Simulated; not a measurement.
# NaLuO2, PBE: a self-consistent calculation at fixed positions

Program: an electronic-structure code (development build), plane waves with its own PAW datasets. The cell is a known structure type with other elements put in, then strained and with its atoms displaced. It was generated, and needn't be a real material.

## Input

Lengths are in Å, energies in eV and positions fractional. Keys for the starting density, mixing and convergence are left out.

```yaml
crystal:
  lattice:
    - [3.06794, 3.0e-05, 0.008894]
    - [-1.533944, 2.638405, -0.008994]
    - [0.016681, -1.768801, 5.783199]
  atoms:
    - { symbol: Na, position: [0.015872, 0.030448, 0.995179] }
    - { symbol: Lu, position: [0.498619, 0.007157, 0.516] }
    - { symbol: O, position: [0.211754, 0.450588, 0.675353] }
    - { symbol: O, position: [0.760748, 0.555911, 0.337366] }
kpoints:
  mp_grid: { grid: [7, 7, 3], shift: [0.5, 0.5, 0.0] }
magnetization:
  spin_polarized: false
scf:
  occupations: { method: fermi_dirac }
  lower_state_search: "off"
hamiltonian:
  pseudopotentials: { kind: paw }
  xc: pbe
basis:
  ecutwfc: 420
```

## Result

- Free energy: -17357.1720 eV per cell, -4339.2930 eV per atom (its zero depends on the PAW datasets)
- Energy extrapolated to zero smearing: -17357.1720 eV per cell
- Valence electrons: 46
- k-points at the start of the run: 74
- Spin: not polarised

Electrons near each atom are the smooth valence density's integral over a sphere (radii in Å: Na 1.40, Lu 1.40, O 0.95). The spheres may overlap, only waves up to 11 Å⁻¹ are summed, and the values aren't ionic charges.

| Atom | Electrons |
|---|---|
| Na 1 | 8.33 |
| Lu 2 | 24.30 |
| O 3 | 5.93 |
| O 4 | 5.87 |

Long-wave Fourier components of the smooth valence density, as its integral over the cell times exp(-iG·r), in electrons:

| h k l | d, Å | Re | Im |
|---|---|---|---|
| 0 0 1 | 5.780 | -19.6 | 2.65 |
| 0 0 2 | 2.890 | 18.3 | -2.63 |
| 1 0 0 | 2.623 | -8.35 | -0.66 |
| 1 -1 0 | 2.619 | -8.13 | -0.12 |
| 0 1 -1 | 2.610 | -8.21 | -2.23 |
| 1 -1 1 | 2.541 | 14.0 | -0.48 |
| 1 0 -1 | 2.534 | 14.0 | -0.07 |
| 0 1 0 | 2.522 | 13.9 | -1.72 |
| 1 0 1 | 2.266 | 25.6 | -1.44 |
| 0 1 -2 | 2.257 | 25.2 | 1.09 |
| 1 -1 -1 | 2.256 | 25.3 | 3.36 |
| 1 -1 2 | 2.114 | -2.79 | 2.92 |
| 1 0 -2 | 2.103 | -2.60 | -2.82 |
| 0 1 1 | 2.096 | -2.79 | 0.73 |

This state isn't known to be the ground state.
